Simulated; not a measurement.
# Hg3Ag2V2O8, a composed functional: a self-consistent calculation at fixed positions

Program: an electronic-structure code (development build), plane waves with its own PAW datasets. The cell is a crystal's, with a point defect. It was generated, and needn't be a real material.

## Input

Lengths are in Å, energies in eV and positions fractional. Keys for the starting density, mixing and convergence are left out.

```yaml
crystal:
  lattice:
    - [-0.063265, 5.681176, 0.245044]
    - [5.001874, -2.897012, -0.213442]
    - [0.696095, -0.318546, -7.424948]
  atoms:
    - { symbol: Hg, position: [0.014767, 0.0126, 0.509968] }
    - { symbol: Hg, position: [0.011426, 0.990753, 0.996301] }
    - { symbol: Ag, position: [0.620993, 0.272756, 0.2404] }
    - { symbol: Ag, position: [0.359626, 0.728734, 0.75536] }
    - { symbol: V, position: [0.673982, 0.382422, 0.742248] }
    - { symbol: V, position: [0.303074, 0.6114, 0.248245] }
    - { symbol: O, position: [0.331219, 0.287211, 0.77091] }
    - { symbol: O, position: [0.061603, 0.719993, 0.207089] }
    - { symbol: O, position: [0.900838, 0.744532, 0.722977] }
    - { symbol: O, position: [0.194901, 0.261956, 0.263583] }
    - { symbol: O, position: [0.471935, 0.72441, 0.459294] }
    - { symbol: O, position: [0.7349, 0.257743, 0.557656] }
    - { symbol: O, position: [0.7761, 0.22487, 0.956089] }
    - { symbol: O, position: [0.524595, 0.751427, 0.057132] }
    - { symbol: Hg, position: [0.65841, 0.597905, 0.446811] }
kpoints:
  mp_grid: { grid: [4, 4, 3], shift: [0.5, 0.5, 0.5] }
magnetization:
  spin_polarized: false
scf:
  occupations: { method: methfessel_paxton, width: 0.0234 }
  lower_state_search: "off"
hamiltonian:
  pseudopotentials: { kind: paw }
  xc: { exchange: { pbe: 0.29, b88: 0.71 }, correlation: lyp }
basis:
  ecutwfc: 420
```

## Result

- Free energy: -67058.8422 eV per cell, -4470.5895 eV per atom (its zero depends on the PAW datasets)
- Energy extrapolated to zero smearing: -67058.8421 eV per cell
- Valence electrons: 172
- k-points at the start of the run: 24
- Spin: not polarised

Electrons near each atom are the smooth valence density's integral over a sphere (radii in Å: Hg 1.40, Ag 1.40, V 1.40, O 0.95). The spheres may overlap, only waves up to 11 Å⁻¹ are summed, and the values aren't ionic charges.

| Atom | Electrons |
|---|---|
| Hg 1 | 19.02 |
| Hg 2 | 18.49 |
| Ag 3 | 17.98 |
| Ag 4 | 17.85 |
| V 5 | 13.92 |
| V 6 | 14.14 |
| O 7 | 5.64 |
| O 8 | 5.66 |
| O 9 | 5.76 |
| O 10 | 5.68 |
| O 11 | 6.25 |
| O 12 | 5.64 |
| O 13 | 5.53 |
| O 14 | 5.59 |
| Hg 15 | 20.34 |

Long-wave Fourier components of the smooth valence density, as its integral over the cell times exp(-iG·r), in electrons:

| h k l | d, Å | Re | Im |
|---|---|---|---|
| 0 0 1 | 7.391 | -15.0 | -4.16 |
| 1 -1 0 | 4.944 | 21.6 | -6.77 |
| 0 1 0 | 4.940 | -4.00 | 8.85 |
| 1 0 0 | 4.886 | -8.02 | 11.0 |
| 1 -1 -1 | 4.378 | -14.8 | 6.85 |
| 0 1 1 | 4.334 | 5.64 | -0.05 |
| 1 0 -1 | 4.110 | 8.67 | -13.9 |
| 1 0 1 | 4.042 | 8.37 | -8.98 |
| 0 1 -1 | 3.912 | 20.7 | -11.9 |
| 1 -1 1 | 3.884 | -13.9 | 3.45 |
| 0 0 2 | 3.695 | -9.78 | 2.32 |
| 1 -1 -2 | 3.162 | 44.6 | 0.50 |
| 0 1 2 | 3.129 | 34.1 | 0.14 |
| 1 0 -2 | 2.974 | 30.8 | 27.7 |

This state isn't known to be the ground state.
